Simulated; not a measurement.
# OF2, Hartree-Fock: a self-consistent calculation at fixed positions

Program: an electronic-structure code (development build), plane waves with its own PAW datasets. The system is an isolated atom, molecule or cluster in a periodic box.

## Input

Lengths are in Å, energies in eV and positions fractional. Keys for the starting density, mixing and convergence are left out.

```yaml
crystal:
  lattice:
    - [9.627502, 0.0, 0.0]
    - [0.0, 10.794661, 0.0]
    - [0.0, 0.0, 10.080841]
  atoms:
    - { symbol: O, position: [0.495952622, 0.523565281, 0.55244942] }
    - { symbol: F, position: [0.468624792, 0.417955315, 0.535996325] }
    - { symbol: F, position: [0.531375208, 0.582044685, 0.44755058] }
kpoints:
  mp_grid: { grid: [1, 1, 1], shift: [0, 0, 0] }
magnetization:
  spin_polarized: false
scf:
  occupations: { method: gaussian, width: 0.0759 }
hamiltonian:
  pseudopotentials: { kind: paw }
  xc: hf
basis:
  ecutwfc: 420
```

## Result

- Free energy: -2148.4965 eV per cell, -716.1655 eV per atom (its zero depends on the PAW datasets)
- Valence electrons: 20
- k-points at the start of the run: 1
- Spin: not polarised

Electrons near each atom are the smooth valence density's integral over a sphere (radii in Å: O 0.95, F 0.96). The spheres may overlap, only waves up to 11 Å⁻¹ are summed, and the values aren't ionic charges.

| Atom | Electrons |
|---|---|
| O 1 | 6.61 |
| F 2 | 7.27 |
| F 3 | 7.01 |

Long-wave Fourier components of the smooth valence density, as its integral over the cell times exp(-iG·r), in electrons:

| h k l | d, Å | Re | Im |
|---|---|---|---|
| 0 1 0 | 10.795 | -17.6 | 0.89 |
| 0 0 1 | 10.081 | -18.6 | 1.19 |
| 1 0 0 | 9.627 | -19.1 | -0.14 |
| 0 1 1 | 7.368 | 17.9 | -1.94 |
| 0 1 -1 | 7.368 | 14.9 | 0.50 |
| 1 1 0 | 7.185 | 15.6 | -0.73 |
| 1 -1 0 | 7.185 | 18.1 | 0.99 |
| 1 0 1 | 6.962 | 18.5 | -0.99 |
| 1 0 -1 | 6.962 | 17.0 | 1.32 |
| 1 1 1 | 5.851 | -16.6 | 1.79 |
| 1 1 -1 | 5.851 | -12.4 | -0.72 |
| 1 -1 1 | 5.851 | -16.1 | 0.27 |
| 1 -1 -1 | 5.851 | -17.7 | -1.96 |
| 0 2 0 | 5.397 | 11.6 | -1.62 |

This state isn't known to be the ground state.
